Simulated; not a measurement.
# YSe, PBE: a self-consistent calculation at fixed positions

Program: an electronic-structure code (development build), plane waves with its own PAW datasets. The cell is a known structure type with other elements put in, then strained and with its atoms displaced. It was generated, and needn't be a real material.

## Input

Lengths are in Å, energies in eV and positions fractional. Keys for the starting density, mixing and convergence are left out.

```yaml
crystal:
  lattice:
    - [-0.038947, 3.188125, 3.019077]
    - [3.139812, -0.117174, 3.097304]
    - [3.041555, 3.168095, -0.018917]
  atoms:
    - { symbol: "Y", position: [0.999803, 0.008962, 0.988503] }
    - { symbol: Se, position: [0.211874, 0.244875, 0.278646] }
kpoints:
  mp_grid: { grid: [5, 5, 5], shift: [0.0, 0.0, 0.5] }
magnetization:
  spin_polarized: false
scf:
  occupations: { method: fermi_dirac }
  lower_state_search: "off"
hamiltonian:
  pseudopotentials: { kind: paw }
  xc: pbe
basis:
  ecutwfc: 420
```

## Result

- Free energy: -9320.2762 eV per cell, -4660.1381 eV per atom (its zero depends on the PAW datasets)
- Energy extrapolated to zero smearing: -9320.2556 eV per cell
- Valence electrons: 27
- k-points at the start of the run: 63
- Spin: not polarised

Electrons near each atom are the smooth valence density's integral over a sphere (radii in Å: Y 1.40, Se 1.40). The spheres may overlap, only waves up to 11 Å⁻¹ are summed, and the values aren't ionic charges.

| Atom | Electrons |
|---|---|
| Y 1 | 8.97 |
| Se 2 | 15.28 |

Long-wave Fourier components of the smooth valence density, as its integral over the cell times exp(-iG·r), in electrons:

| h k l | d, Å | Re | Im |
|---|---|---|---|
| 0 1 0 | 3.732 | 6.90 | -12.7 |
| 1 0 0 | 3.610 | 9.21 | -11.8 |
| 0 0 1 | 3.582 | 4.05 | -11.4 |
| 1 1 1 | 3.556 | 5.11 | 12.1 |
| 1 0 1 | 3.233 | -5.84 | -0.26 |
| 0 1 1 | 3.108 | -5.66 | 1.74 |
| 1 1 0 | 3.066 | -5.35 | -3.30 |
| 1 -1 0 | 2.290 | 12.4 | 2.03 |
| 0 1 -1 | 2.259 | 12.1 | 1.40 |
| 1 2 1 | 2.203 | 12.0 | 0.94 |
| 1 1 2 | 2.194 | 11.8 | -0.44 |
| 2 1 1 | 2.192 | 11.5 | 2.84 |
| 1 0 -1 | 2.163 | 11.0 | 3.19 |
| 1 -1 1 | 1.977 | 2.97 | -7.27 |

This state isn't known to be the ground state.
